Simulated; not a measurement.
# K2Si2N2, PBE: a self-consistent calculation at fixed positions

Program: an electronic-structure code (development build), plane waves with its own PAW datasets. The cell is a known structure type with other elements put in, then strained and with its atoms displaced. It was generated, and needn't be a real material.

## Input

Lengths are in Å, energies in eV and positions fractional. Keys for the starting density, mixing and convergence are left out.

```yaml
crystal:
  lattice:
    - [4.244659, -0.004352, 0.034711]
    - [2.129507, -7.090089, 0.022624]
    - [-0.032196, 0.002963, -3.925488]
  atoms:
    - { symbol: K, position: [0.132282, 0.717881, 0.749175] }
    - { symbol: K, position: [0.883398, 0.256255, 0.249867] }
    - { symbol: Si, position: [0.463262, 0.077268, 0.758479] }
    - { symbol: Si, position: [0.539538, 0.919114, 0.251699] }
    - { symbol: "N", position: [0.32879, 0.327643, 0.767029] }
    - { symbol: "N", position: [0.658209, 0.669566, 0.262973] }
kpoints:
  mp_grid: { grid: [5, 3, 5], shift: [0.0, 0.5, 0.0] }
magnetization:
  spin_polarized: false
scf:
  occupations: { method: cold, width: 0.1106 }
  lower_state_search: "off"
hamiltonian:
  pseudopotentials: { kind: paw }
  xc: pbe
basis:
  ecutwfc: 420
```

## Result

- Free energy: -5112.9446 eV per cell, -852.1574 eV per atom (its zero depends on the PAW datasets)
- Energy extrapolated to zero smearing: -5112.9458 eV per cell
- Valence electrons: 36
- k-points at the start of the run: 38
- Spin: not polarised

Electrons near each atom are the smooth valence density's integral over a sphere (radii in Å: K 1.40, Si 1.40, N 1.02). The spheres may overlap, only waves up to 11 Å⁻¹ are summed, and the values aren't ionic charges.

| Atom | Electrons |
|---|---|
| K 1 | 7.91 |
| K 2 | 7.92 |
| Si 3 | 4.01 |
| Si 4 | 4.01 |
| N 5 | 4.63 |
| N 6 | 4.63 |

Long-wave Fourier components of the smooth valence density, as its integral over the cell times exp(-iG·r), in electrons:

| h k l | d, Å | Re | Im |
|---|---|---|---|
| 0 1 0 | 7.088 | -1.02 | -0.13 |
| 1 1 0 | 4.068 | -0.35 | 0.03 |
| 1 0 0 | 4.064 | 0.84 | -0.59 |
| 0 0 1 | 3.925 | 0.16 | -0.01 |
| 0 2 0 | 3.544 | -13.6 | -1.86 |
| 0 1 -1 | 3.436 | 3.26 | 0.14 |
| 0 1 1 | 3.432 | -3.21 | -1.54 |
| 1 2 0 | 3.161 | -3.64 | -0.62 |
| 1 -1 0 | 3.154 | -2.86 | 1.34 |
| 1 1 -1 | 2.848 | 13.5 | 1.03 |
| 1 0 -1 | 2.845 | -12.8 | -0.42 |
| 1 1 1 | 2.802 | -13.5 | 0.00 |
| 1 0 1 | 2.802 | 12.5 | -0.61 |
| 0 2 -1 | 2.632 | 1.72 | 0.15 |

This state isn't known to be the ground state.
